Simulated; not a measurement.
# H2F2MgC2Re4, a composed functional: a self-consistent calculation at fixed positions

Program: an electronic-structure code (development build), plane waves with its own PAW datasets. The cell is a stack of two films. It was generated, and needn't be a real material.

## Input

Lengths are in Å, energies in eV and positions fractional. Keys for the starting density, mixing and convergence are left out.

```yaml
crystal:
  lattice:
    - [3.403062, 0.044771, -0.045637]
    - [0.730246, 2.4556, -0.056299]
    - [-0.402462, -0.574346, 29.324773]
  atoms:
    - { symbol: H, position: [0.358123, 0.882981, 0.306424] }
    - { symbol: F, position: [0.352166, 0.888, 0.332866] }
    - { symbol: Mg, position: [0.69642, 0.20888, 0.365012] }
    - { symbol: F, position: [0.024123, 0.534523, 0.396645] }
    - { symbol: H, position: [0.019654, 0.54674, 0.424806] }
    - { symbol: C, position: [0.682586, 0.223071, 0.491385] }
    - { symbol: C, position: [0.008653, 0.5641, 0.492345] }
    - { symbol: Re, position: [0.19154, 0.619828, 0.865903] }
    - { symbol: Re, position: [0.197152, 0.117494, 0.950245] }
    - { symbol: Re, position: [0.69124, 0.127101, 0.836497] }
    - { symbol: Re, position: [0.691536, 0.615033, 0.922801] }
kpoints:
  mp_grid: { grid: [6, 7, 1], shift: [0.0, 0.5, 0.5] }
magnetization:
  spin_polarized: false
scf:
  occupations: { method: fermi_dirac }
  lower_state_search: "off"
hamiltonian:
  pseudopotentials: { kind: paw }
  xc:
    exchange: { pbe: { weight: 1.0, kappa: 0.939, mu: 0.1818 } }
    correlation: pbe
basis:
  ecutwfc: 420
```

## Result

- Free energy: -47281.6645 eV per cell, -4298.3331 eV per atom (its zero depends on the PAW datasets)
- Energy extrapolated to zero smearing: -47281.5703 eV per cell
- Valence electrons: 94
- k-points at the start of the run: 22
- Spin: not polarised

Electrons near each atom are the smooth valence density's integral over a sphere (radii in Å: H 0.66, F 0.96, Mg 1.40, C 1.06, Re 1.40). The spheres may overlap, only waves up to 11 Å⁻¹ are summed, and the values aren't ionic charges.

| Atom | Electrons |
|---|---|
| H 1 | 1.83 |
| F 2 | 7.06 |
| Mg 3 | 10.33 |
| F 4 | 7.03 |
| H 5 | 1.57 |
| C 6 | 3.55 |
| C 7 | 3.60 |
| Re 8 | 16.45 |
| Re 9 | 16.06 |
| Re 10 | 15.84 |
| Re 11 | 16.61 |

Long-wave Fourier components of the smooth valence density, as its integral over the cell times exp(-iG·r), in electrons:

| h k l | d, Å | Re | Im |
|---|---|---|---|
| 0 0 1 | 29.301 | 20.2 | 15.9 |
| 0 0 2 | 14.650 | 16.4 | 72.3 |
| 0 0 3 | 9.767 | -5.36 | 21.2 |
| 0 0 4 | 7.325 | -32.1 | 7.99 |
| 0 0 5 | 5.860 | -10.2 | 10.2 |
| 0 0 6 | 4.883 | 11.2 | -7.77 |
| 0 0 7 | 4.186 | -14.0 | 11.3 |
| 0 0 8 | 3.663 | 0.25 | 18.2 |
| 0 0 9 | 3.256 | -23.2 | -1.12 |
| 1 0 0 | 3.249 | 1.11 | 3.27 |
| 1 0 -1 | 3.234 | -0.98 | -5.89 |
| 1 0 1 | 3.224 | -3.99 | -5.07 |
| 1 0 -2 | 3.182 | 10.1 | -1.31 |
| 1 0 2 | 3.162 | 3.72 | -1.78 |

This state isn't known to be the ground state.
